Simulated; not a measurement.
# O4AlReRb2, LDA: a self-consistent calculation at fixed positions

Program: an electronic-structure code (development build), plane waves with its own PAW datasets. The cell is a crystal's, with a point defect. It was generated, and needn't be a real material.

## Input

Lengths are in Å, energies in eV and positions fractional. Keys for the starting density, mixing and convergence are left out.

```yaml
crystal:
  lattice:
    - [0.009621, 4.008254, 3.984373]
    - [3.918567, -0.021197, 4.015191]
    - [3.991902, 4.112407, -0.094532]
  atoms:
    - { symbol: O, position: [0.143966, 0.130882, 0.099699] }
    - { symbol: O, position: [0.634271, 0.128084, 0.118653] }
    - { symbol: O, position: [0.11264, 0.123953, 0.638862] }
    - { symbol: O, position: [0.123554, 0.636621, 0.11036] }
    - { symbol: Al, position: [0.985991, 0.993887, 0.989994] }
    - { symbol: Re, position: [0.248145, 0.24756, 0.245248] }
    - { symbol: Rb, position: [0.508549, 0.491263, 0.490058] }
    - { symbol: Rb, position: [0.736819, 0.746359, 0.73052] }
kpoints:
  mp_grid: { grid: [4, 4, 4], shift: [0.5, 0.0, 0.5] }
magnetization:
  spin_polarized: false
scf:
  occupations: { method: fermi_dirac }
  lower_state_search: "off"
hamiltonian:
  pseudopotentials: { kind: paw }
  xc: lda
basis:
  ecutwfc: 420
```

## Result

- Free energy: -19682.1430 eV per cell, -2460.2679 eV per atom (its zero depends on the PAW datasets)
- Energy extrapolated to zero smearing: -19682.0533 eV per cell
- Valence electrons: 60
- k-points at the start of the run: 32
- Spin: not polarised

Electrons near each atom are the smooth valence density's integral over a sphere (radii in Å: O 0.95, Al 1.40, Re 1.40, Rb 1.40). The spheres may overlap, only waves up to 11 Å⁻¹ are summed, and the values aren't ionic charges.

| Atom | Electrons |
|---|---|
| O 1 | 5.91 |
| O 2 | 5.94 |
| O 3 | 5.83 |
| O 4 | 5.88 |
| Al 5 | 5.39 |
| Re 6 | 15.56 |
| Rb 7 | 7.49 |
| Rb 8 | 7.47 |

Long-wave Fourier components of the smooth valence density, as its integral over the cell times exp(-iG·r), in electrons:

| h k l | d, Å | Re | Im |
|---|---|---|---|
| 0 0 1 | 4.748 | 3.83 | -11.6 |
| 0 1 0 | 4.633 | 3.03 | -12.9 |
| 1 1 1 | 4.604 | 3.77 | 12.7 |
| 1 0 0 | 4.589 | 2.62 | -12.1 |
| 1 0 1 | 4.069 | -8.33 | -1.29 |
| 1 1 0 | 4.045 | -8.90 | -0.68 |
| 0 1 1 | 3.949 | -8.11 | -0.44 |
| 0 1 -1 | 2.914 | 16.2 | -1.34 |
| 1 1 2 | 2.863 | 15.7 | 2.82 |
| 1 0 -1 | 2.848 | 15.5 | -2.55 |
| 2 1 1 | 2.826 | 15.5 | 3.29 |
| 1 -1 0 | 2.806 | 15.3 | -0.42 |
| 1 2 1 | 2.804 | 15.3 | 2.15 |
| 1 0 2 | 2.484 | -7.06 | -2.61 |

This state isn't known to be the ground state.
